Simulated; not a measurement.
# Ni2Sb2Ti2, PBE: a self-consistent calculation at fixed positions

Program: an electronic-structure code (development build), plane waves with its own PAW datasets. The cell is a crystal's, with a point defect. It was generated, and needn't be a real material.

## Input

Lengths are in Å, energies in eV and positions fractional. Keys for the starting density, mixing and convergence are left out.

```yaml
crystal:
  lattice:
    - [-2.992306, 6.057777, 2.987216]
    - [2.933874, -0.040862, 3.010508]
    - [2.820735, 2.906964, 0.072277]
  atoms:
    - { symbol: Ni, position: [0.000772, 0.008107, 0.999039] }
    - { symbol: Ni, position: [0.493613, 0.504561, 0.997752] }
    - { symbol: Sb, position: [0.125571, 0.370272, 0.256809] }
    - { symbol: Ti, position: [0.634652, 0.876984, 0.244089] }
    - { symbol: Ti, position: [0.364117, 0.126385, 0.741221] }
    - { symbol: Sb, position: [0.867379, 0.601987, 0.753583] }
kpoints:
  mp_grid: { grid: [3, 5, 6], shift: [0.5, 0.0, 0.0] }
magnetization:
  spin_polarized: false
scf:
  occupations: { method: fermi_dirac, width: 0.0952 }
  lower_state_search: "off"
hamiltonian:
  pseudopotentials: { kind: paw }
  xc: pbe
basis:
  ecutwfc: 420
```

## Result

- Free energy: -29647.6952 eV per cell, -4941.2825 eV per atom (its zero depends on the PAW datasets)
- Energy extrapolated to zero smearing: -29647.5873 eV per cell
- Valence electrons: 90
- k-points at the start of the run: 46
- Spin: not polarised

Electrons near each atom are the smooth valence density's integral over a sphere (radii in Å: Ni 1.38, Sb 1.40, Ti 1.40). The spheres may overlap, only waves up to 11 Å⁻¹ are summed, and the values aren't ionic charges.

| Atom | Electrons |
|---|---|
| Ni 1 | 18.28 |
| Ni 2 | 18.05 |
| Sb 3 | 13.45 |
| Ti 4 | 10.96 |
| Ti 5 | 10.97 |
| Sb 6 | 13.43 |

Long-wave Fourier components of the smooth valence density, as its integral over the cell times exp(-iG·r), in electrons:

| h k l | d, Å | Re | Im |
|---|---|---|---|
| 1 0 0 | 6.890 | 4.08 | -0.42 |
| 0 1 0 | 3.595 | -3.31 | -1.78 |
| 1 0 1 | 3.500 | -2.17 | 0.01 |
| 0 1 1 | 3.490 | -1.68 | -0.75 |
| 1 -1 0 | 3.466 | 29.4 | 1.74 |
| 2 0 0 | 3.445 | 25.9 | 0.97 |
| 1 1 1 | 3.400 | 31.8 | -0.17 |
| 0 0 1 | 3.290 | 28.1 | 0.28 |
| 2 0 1 | 2.975 | -4.75 | 0.25 |
| 1 1 0 | 2.967 | -4.67 | -2.43 |
| 1 -1 -1 | 2.889 | -4.49 | 2.27 |
| 2 -1 0 | 2.760 | 1.03 | -1.58 |
| 2 1 1 | 2.741 | 2.17 | -0.76 |
| 1 0 -1 | 2.624 | 1.77 | 0.56 |

This state isn't known to be the ground state.
